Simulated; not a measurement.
# Eu2S4Rb2, PBE: a self-consistent calculation at fixed positions

Program: an electronic-structure code (development build), plane waves with its own PAW datasets. The cell is strained, with displaced atoms. It was generated, and needn't be a real material.

## Input

Lengths are in Å, energies in eV and positions fractional. Keys for the starting density, mixing and convergence are left out.

```yaml
crystal:
  lattice:
    - [6.284071, 3.73962, 0.011784]
    - [-2.043398, 3.650779, -0.083235]
    - [2.182547, 1.119526, 7.797686]
  atoms:
    - { symbol: Eu, position: [0.017047, 0.487497, 0.498574] }
    - { symbol: Eu, position: [0.496925, 0.030104, 0.518716] }
    - { symbol: S, position: [0.263465, 0.494843, 0.699008] }
    - { symbol: S, position: [0.782216, 0.027189, 0.677784] }
    - { symbol: S, position: [0.20245, 0.004986, 0.317983] }
    - { symbol: S, position: [0.710414, 0.496112, 0.302728] }
    - { symbol: Rb, position: [0.015904, 0.967408, 0.993988] }
    - { symbol: Rb, position: [0.572509, 0.513234, 0.015305] }
kpoints:
  mp_grid: { grid: [3, 4, 3], shift: [0.5, 0.5, 0.0] }
magnetization:
  spin_polarized: false
scf:
  occupations: { method: fermi_dirac }
  lower_state_search: "off"
hamiltonian:
  pseudopotentials: { kind: paw }
  xc: pbe
basis:
  ecutwfc: 420
```

## Result

- Free energy: -27675.9016 eV per cell, -3459.4877 eV per atom (its zero depends on the PAW datasets)
- Energy extrapolated to zero smearing: -27675.0726 eV per cell
- Valence electrons: 76
- k-points at the start of the run: 18
- Spin: not polarised

Electrons near each atom are the smooth valence density's integral over a sphere (radii in Å: Eu 1.40, S 1.32, Rb 1.40). The spheres may overlap, only waves up to 11 Å⁻¹ are summed, and the values aren't ionic charges.

| Atom | Electrons |
|---|---|
| Eu 1 | 14.74 |
| Eu 2 | 14.68 |
| S 3 | 5.36 |
| S 4 | 5.34 |
| S 5 | 5.35 |
| S 6 | 5.31 |
| Rb 7 | 7.47 |
| Rb 8 | 7.49 |

Long-wave Fourier components of the smooth valence density, as its integral over the cell times exp(-iG·r), in electrons:

| h k l | d, Å | Re | Im |
|---|---|---|---|
| 0 0 1 | 7.789 | -23.1 | 1.13 |
| 1 0 0 | 6.969 | 1.53 | 0.69 |
| 1 0 1 | 6.208 | 1.12 | 3.48 |
| 1 0 -1 | 4.555 | -0.68 | 4.08 |
| 0 1 0 | 4.180 | -0.37 | -2.68 |
| 1 0 2 | 3.945 | 2.31 | 4.68 |
| 0 0 2 | 3.895 | 22.7 | -3.19 |
| 0 1 -1 | 3.745 | -1.33 | 2.94 |
| 1 1 0 | 3.645 | -9.07 | 0.10 |
| 0 1 1 | 3.624 | 0.14 | 6.79 |
| 2 0 1 | 3.613 | -14.5 | -2.08 |
| 1 -1 0 | 3.527 | -9.40 | -3.30 |
| 2 0 0 | 3.484 | 17.1 | -8.44 |
| 1 1 1 | 3.470 | 16.7 | -5.94 |

This state isn't known to be the ground state.
